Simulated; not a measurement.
# CdAuC6N6, a composed functional: a self-consistent calculation at fixed positions

Program: an electronic-structure code (development build), plane waves with its own PAW datasets. The cell is a known structure type with other elements put in, at an estimated volume. It was generated, and needn't be a real material.

## Input

Lengths are in Å, energies in eV and positions fractional. Keys for the starting density, mixing and convergence are left out.

```yaml
crystal:
  lattice:
    - [0.0, 5.545317, 5.545317]
    - [5.545317, 0.0, 5.545317]
    - [5.545317, 5.545317, 0.0]
  atoms:
    - { symbol: Cd, position: [0.5, 0.5, 0.5] }
    - { symbol: Au, position: [0.0, 0.0, 0.0] }
    - { symbol: C, position: [0.1861, 0.1861, 0.8139] }
    - { symbol: C, position: [0.8139, 0.8139, 0.1861] }
    - { symbol: C, position: [0.8139, 0.1861, 0.1861] }
    - { symbol: C, position: [0.1861, 0.8139, 0.8139] }
    - { symbol: C, position: [0.1861, 0.8139, 0.1861] }
    - { symbol: C, position: [0.8139, 0.1861, 0.8139] }
    - { symbol: "N", position: [0.2857, 0.2857, 0.7143] }
    - { symbol: "N", position: [0.7143, 0.7143, 0.2857] }
    - { symbol: "N", position: [0.7143, 0.2857, 0.2857] }
    - { symbol: "N", position: [0.2857, 0.7143, 0.7143] }
    - { symbol: "N", position: [0.2857, 0.7143, 0.2857] }
    - { symbol: "N", position: [0.7143, 0.2857, 0.7143] }
kpoints:
  mp_grid: { grid: [3, 3, 3], shift: [0.0, 0.0, 0.0] }
magnetization:
  spin_polarized: false
scf:
  occupations: { method: fermi_dirac }
  lower_state_search: "off"
hamiltonian:
  pseudopotentials: { kind: paw }
  xc: { exchange: rpw86, correlation: pbe }
basis:
  ecutwfc: 420
```

## Result

- Free energy: -25379.4303 eV per cell, -1812.8165 eV per atom (its zero depends on the PAW datasets)
- Energy extrapolated to zero smearing: -25379.3246 eV per cell
- Valence electrons: 93
- k-points at the start of the run: 4
- Spin: not polarised

Electrons near each atom are the smooth valence density's integral over a sphere (radii in Å: Cd 1.40, Au 1.40, C 1.06, N 1.02). The spheres may overlap, only waves up to 11 Å⁻¹ are summed, and the values aren't ionic charges.

| Atom | Electrons |
|---|---|
| Cd 1 | 18.54 |
| Au 2 | 18.47 |
| C 3 | 4.87 |
| C 4 | 4.87 |
| C 5 | 4.87 |
| C 6 | 4.87 |
| C 7 | 4.87 |
| C 8 | 4.87 |
| N 9 | 5.44 |
| N 10 | 5.44 |
| N 11 | 5.44 |
| N 12 | 5.44 |
| N 13 | 5.44 |
| N 14 | 5.44 |

Long-wave Fourier components of the smooth valence density, as its integral over the cell times exp(-iG·r), in electrons:

| h k l | d, Å | Re | Im |
|---|---|---|---|
| 0 0 1 | 6.403 | 0.72 | 0.00 |
| 0 1 0 | 6.403 | 0.72 | 0.00 |
| 1 0 0 | 6.403 | 0.72 | 0.00 |
| 1 1 1 | 6.403 | 0.72 | 0.00 |
| 0 1 1 | 5.545 | 52.0 | 0.00 |
| 1 0 1 | 5.545 | 52.0 | 0.00 |
| 1 1 0 | 5.545 | 52.0 | 0.00 |
| 0 1 -1 | 3.921 | 20.8 | 0.00 |
| 1 0 -1 | 3.921 | 20.8 | 0.00 |
| 1 1 2 | 3.921 | 20.8 | 0.00 |
| 1 -1 0 | 3.921 | 20.8 | 0.00 |
| 1 2 1 | 3.921 | 20.8 | 0.00 |
| 2 1 1 | 3.921 | 20.8 | 0.00 |
| 0 1 2 | 3.344 | -1.17 | 0.00 |

This state isn't known to be the ground state.
